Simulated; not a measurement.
# Hg2Cl2, r2SCAN: a self-consistent calculation at fixed positions

Program: an electronic-structure code (development build), plane waves with its own PAW datasets. The cell matches entry 9008395 of the Crystallography Open Database, at 1.003 times its volume per atom.

## Input

Lengths are in Å, energies in eV and positions fractional. Keys for the starting density, mixing and convergence are left out.

```yaml
crystal:
  lattice:
    - [0.0, 4.48464, 0.0]
    - [4.48464, 0.0, 0.0]
    - [2.24232, 2.24232, -5.458957]
  atoms:
    - { symbol: Hg, position: [0.119, 0.119, 0.762] }
    - { symbol: Hg, position: [0.881, 0.881, 0.238] }
    - { symbol: Cl, position: [0.3356, 0.3356, 0.3288] }
    - { symbol: Cl, position: [0.6644, 0.6644, 0.6712] }
kpoints:
  mp_grid: { grid: [4, 4, 4], shift: [0.0, 0.0, 0.5] }
magnetization:
  spin_polarized: false
scf:
  occupations: { method: fermi_dirac }
  lower_state_search: "off"
hamiltonian:
  pseudopotentials: { kind: paw }
  xc: r2scan
basis:
  ecutwfc: 500
```

## Result

- Free energy: -29825.4581 eV per cell, -7456.3645 eV per atom (its zero depends on the PAW datasets)
- Energy extrapolated to zero smearing: -29825.4581 eV per cell
- Valence electrons: 54
- k-points at the start of the run: 11
- Spin: not polarised

Electrons near each atom are the smooth valence density's integral over a sphere (radii in Å: Hg 1.40, Cl 1.28). The spheres may overlap, only waves up to 11 Å⁻¹ are summed, and the values aren't ionic charges.

| Atom | Electrons |
|---|---|
| Hg 1 | 18.57 |
| Hg 2 | 18.57 |
| Cl 3 | 6.24 |
| Cl 4 | 6.24 |

Long-wave Fourier components of the smooth valence density, as its integral over the cell times exp(-iG·r), in electrons:

| h k l | d, Å | Re | Im |
|---|---|---|---|
| 0 0 1 | 5.459 | -2.75 | 0.00 |
| 0 1 0 | 4.148 | 17.5 | 0.00 |
| 0 1 1 | 4.148 | 17.5 | 0.00 |
| 1 0 0 | 4.148 | 17.5 | 0.00 |
| 1 0 1 | 4.148 | 17.5 | 0.00 |
| 1 1 1 | 3.171 | 33.7 | 0.00 |
| 1 -1 0 | 3.171 | 33.7 | 0.00 |
| 0 1 2 | 2.826 | -8.21 | 0.00 |
| 0 1 -1 | 2.826 | -8.21 | 0.00 |
| 1 0 2 | 2.826 | -8.21 | 0.00 |
| 1 0 -1 | 2.826 | -8.21 | 0.00 |
| 1 1 0 | 2.742 | -1.06 | 0.00 |
| 1 1 2 | 2.742 | -1.06 | 0.00 |
| 1 -1 1 | 2.742 | -1.06 | 0.00 |

This state isn't known to be the ground state.
